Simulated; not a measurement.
# Mo2H8Rb4, a composed functional: a self-consistent calculation at fixed positions

Program: an electronic-structure code (development build), plane waves with its own PAW datasets. The cell is a known structure type with other elements put in, at an estimated volume. It was generated, and needn't be a real material.

## Input

Lengths are in Å, energies in eV and positions fractional. Keys for the starting density, mixing and convergence are left out.

```yaml
crystal:
  lattice:
    - [5.821315, 0.0, 0.0]
    - [0.0, 5.821315, 0.0]
    - [0.0, 0.0, 8.431626]
  atoms:
    - { symbol: Mo, position: [0.0, 0.0, 0.0] }
    - { symbol: Mo, position: [0.5, 0.5, 0.5] }
    - { symbol: H, position: [0.201, 0.201, 0.0] }
    - { symbol: H, position: [0.299, 0.701, 0.5] }
    - { symbol: H, position: [0.799, 0.799, 0.0] }
    - { symbol: H, position: [0.701, 0.299, 0.5] }
    - { symbol: H, position: [0.0, 0.0, 0.195] }
    - { symbol: H, position: [0.5, 0.5, 0.695] }
    - { symbol: H, position: [0.5, 0.5, 0.305] }
    - { symbol: H, position: [0.0, 0.0, 0.805] }
    - { symbol: Rb, position: [0.0, 0.5, 0.25] }
    - { symbol: Rb, position: [0.0, 0.5, 0.75] }
    - { symbol: Rb, position: [0.5, 0.0, 0.25] }
    - { symbol: Rb, position: [0.5, 0.0, 0.75] }
kpoints:
  mp_grid: { grid: [3, 3, 2], shift: [0.5, 0.5, 0.0] }
magnetization:
  spin_polarized: false
scf:
  occupations: { method: fermi_dirac }
  lower_state_search: "off"
hamiltonian:
  pseudopotentials: { kind: paw }
  xc: { exchange: rpbe, correlation: lyp }
basis:
  ecutwfc: 420
```

## Result

- Free energy: -23135.5316 eV per cell, -1652.5380 eV per atom (its zero depends on the PAW datasets)
- Energy extrapolated to zero smearing: -23135.0827 eV per cell
- Valence electrons: 72
- k-points at the start of the run: 6
- Spin: not polarised

Electrons near each atom are the smooth valence density's integral over a sphere (radii in Å: Mo 1.40, H 0.66, Rb 1.40). The spheres may overlap, only waves up to 11 Å⁻¹ are summed, and the values aren't ionic charges.

| Atom | Electrons |
|---|---|
| Mo 1 | 12.86 |
| Mo 2 | 12.86 |
| H 3 | 0.77 |
| H 4 | 0.77 |
| H 5 | 0.77 |
| H 6 | 0.77 |
| H 7 | 0.78 |
| H 8 | 0.78 |
| H 9 | 0.78 |
| H 10 | 0.78 |
| Rb 11 | 7.47 |
| Rb 12 | 7.47 |
| Rb 13 | 7.47 |
| Rb 14 | 7.47 |

Long-wave Fourier components of the smooth valence density, as its integral over the cell times exp(-iG·r), in electrons:

| h k l | d, Å | Re | Im |
|---|---|---|---|
| 0 1 1 | 4.790 | 24.0 | 0.00 |
| 0 1 -1 | 4.790 | 24.0 | 0.00 |
| 1 0 1 | 4.790 | 24.0 | 0.00 |
| 1 0 -1 | 4.790 | 24.0 | 0.00 |
| 0 0 2 | 4.216 | -2.46 | 0.00 |
| 1 1 0 | 4.116 | 1.12 | 0.00 |
| 1 -1 0 | 4.116 | 1.12 | 0.00 |
| 1 1 1 | 3.699 | -3.47 | 0.00 |
| 1 1 -1 | 3.699 | -3.47 | 0.00 |
| 1 -1 1 | 3.699 | 3.47 | 0.00 |
| 1 -1 -1 | 3.699 | 3.47 | 0.00 |
| 1 1 2 | 2.945 | 29.1 | 0.00 |
| 1 1 -2 | 2.945 | 29.1 | 0.00 |
| 1 -1 2 | 2.945 | 29.1 | 0.00 |

This state isn't known to be the ground state.
